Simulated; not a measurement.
# Pd2Pt, a composed functional: a self-consistent calculation at fixed positions

Program: an electronic-structure code (development build), plane waves with its own PAW datasets. The cell is a known structure type with other elements put in, then strained and with its atoms displaced. It was generated, and needn't be a real material.

## Input

Lengths are in Å, energies in eV and positions fractional. Keys for the starting density, mixing and convergence are left out.

```yaml
crystal:
  lattice:
    - [-0.044875, 3.757757, -0.075596]
    - [3.898825, -0.044875, -0.051513]
    - [1.986989, 1.944512, -4.522863]
  atoms:
    - { symbol: Pd, position: [0.742616, 0.27072, 0.511527] }
    - { symbol: Pd, position: [0.157133, 0.748401, 0.466386] }
    - { symbol: Pt, position: [0.077947, 0.082185, 0.942513] }
kpoints:
  mp_grid: { grid: [3, 3, 3], shift: [0, 0, 0] }
magnetization:
  spin_polarized: false
scf:
  occupations: { method: fermi_dirac }
hamiltonian:
  pseudopotentials: { kind: paw }
  xc:
    exchange: pbe
    correlation: pbe
    exx: [{ coeff: 0.27, omega: 0.467 }, { coeff: 0.104 }]
basis:
  ecutwfc: 420
```

## Result

The hybrid ran on the mesh above. Its free energy and density were then corrected to a 5×5×4 mesh, by adding the change that a PBE run showed between the two meshes.

- Free energy: -26471.4591 eV per cell, -8823.8197 eV per atom (its zero depends on the PAW datasets)
- Valence electrons: 54
- k-points at the start of the run: 14
- Spin: not polarised

Electrons near each atom are the smooth valence density's integral over a sphere (radii in Å: Pd 1.40, Pt 1.40). The spheres may overlap, only waves up to 11 Å⁻¹ are summed, and the values aren't ionic charges.

| Atom | Electrons |
|---|---|
| Pd 1 | 17.35 |
| Pd 2 | 17.31 |
| Pt 3 | 16.71 |

Long-wave Fourier components of the smooth valence density, as its integral over the cell times exp(-iG·r), in electrons:

| h k l | d, Å | Re | Im |
|---|---|---|---|
| 0 0 1 | 4.455 | -15.5 | 3.05 |
| 0 1 1 | 3.607 | 17.9 | -1.89 |
| 0 1 0 | 3.535 | 8.86 | -5.97 |
| 1 0 1 | 3.511 | 2.56 | -5.48 |
| 1 0 0 | 3.411 | 17.0 | -3.60 |
| 1 -1 0 | 2.737 | -9.70 | -7.50 |
| 1 1 1 | 2.672 | -10.0 | -11.8 |
| 0 1 2 | 2.394 | 1.65 | 1.24 |
| 1 0 2 | 2.377 | 17.0 | 6.24 |
| 1 -1 1 | 2.343 | 23.1 | 10.5 |
| 1 1 2 | 2.341 | 21.5 | 3.40 |
| 0 1 -1 | 2.332 | 3.85 | -6.15 |
| 1 -1 -1 | 2.322 | 24.9 | 2.78 |
| 1 0 -1 | 2.285 | 2.98 | -6.59 |

This state isn't known to be the ground state.
